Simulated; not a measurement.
# Tl3Lu, a composed functional: a self-consistent calculation at fixed positions

Program: an electronic-structure code (development build), plane waves with its own PAW datasets. The cell is disordered. It was generated, and needn't be a real material.

## Input

Lengths are in Å, energies in eV and positions fractional. Keys for the starting density, mixing and convergence are left out.

```yaml
crystal:
  lattice:
    - [4.234639, -0.280657, 0.714514]
    - [-0.579356, 4.59176, 0.157034]
    - [0.387737, 0.224586, 5.562465]
  atoms:
    - { symbol: Tl, position: [0.136645, 0.719426, 0.761672] }
    - { symbol: Tl, position: [0.652913, 0.774368, 0.294547] }
    - { symbol: Tl, position: [0.703146, 0.151338, 0.857036] }
    - { symbol: Lu, position: [0.196128, 0.221546, 0.341744] }
kpoints:
  mp_grid: { grid: [5, 4, 4], shift: [0.5, 0.0, 0.0] }
magnetization:
  spin_polarized: false
scf:
  occupations: { method: fermi_dirac }
  lower_state_search: "off"
hamiltonian:
  pseudopotentials: { kind: paw }
  xc:
    exchange: { pbe: { weight: 1.0, kappa: 0.49, mu: 0.1851 } }
    correlation: pbe
basis:
  ecutwfc: 420
```

## Result

- Free energy: -48794.0380 eV per cell, -12198.5095 eV per atom (its zero depends on the PAW datasets)
- Energy extrapolated to zero smearing: -48793.9985 eV per cell
- Valence electrons: 64
- k-points at the start of the run: 42
- Spin: not polarised

Electrons near each atom are the smooth valence density's integral over a sphere (radii in Å: Tl 1.40, Lu 1.40). The spheres may overlap, only waves up to 11 Å⁻¹ are summed, and the values aren't ionic charges.

| Atom | Electrons |
|---|---|
| Tl 1 | 11.38 |
| Tl 2 | 11.49 |
| Tl 3 | 11.43 |
| Lu 4 | 22.85 |

Long-wave Fourier components of the smooth valence density, as its integral over the cell times exp(-iG·r), in electrons:

| h k l | d, Å | Re | Im |
|---|---|---|---|
| 0 0 1 | 5.395 | -7.45 | -9.66 |
| 0 1 0 | 4.525 | 8.86 | -9.16 |
| 1 0 0 | 4.100 | 4.67 | -9.50 |
| 1 0 1 | 3.741 | -11.7 | 15.4 |
| 0 1 1 | 3.675 | -9.85 | 2.41 |
| 1 -1 0 | 3.401 | 9.56 | 6.88 |
| 0 1 -1 | 3.290 | 10.8 | 6.09 |
| 1 -1 1 | 3.049 | -6.68 | -32.2 |
| 1 0 -1 | 2.933 | 5.05 | 8.85 |
| 1 1 0 | 2.771 | -11.9 | -0.87 |
| 1 1 1 | 2.742 | -6.20 | 32.4 |
| 1 -1 -1 | 2.732 | -21.7 | 25.9 |
| 0 0 2 | 2.697 | -19.1 | 24.7 |
| 1 0 2 | 2.564 | 3.65 | 6.95 |

This state isn't known to be the ground state.
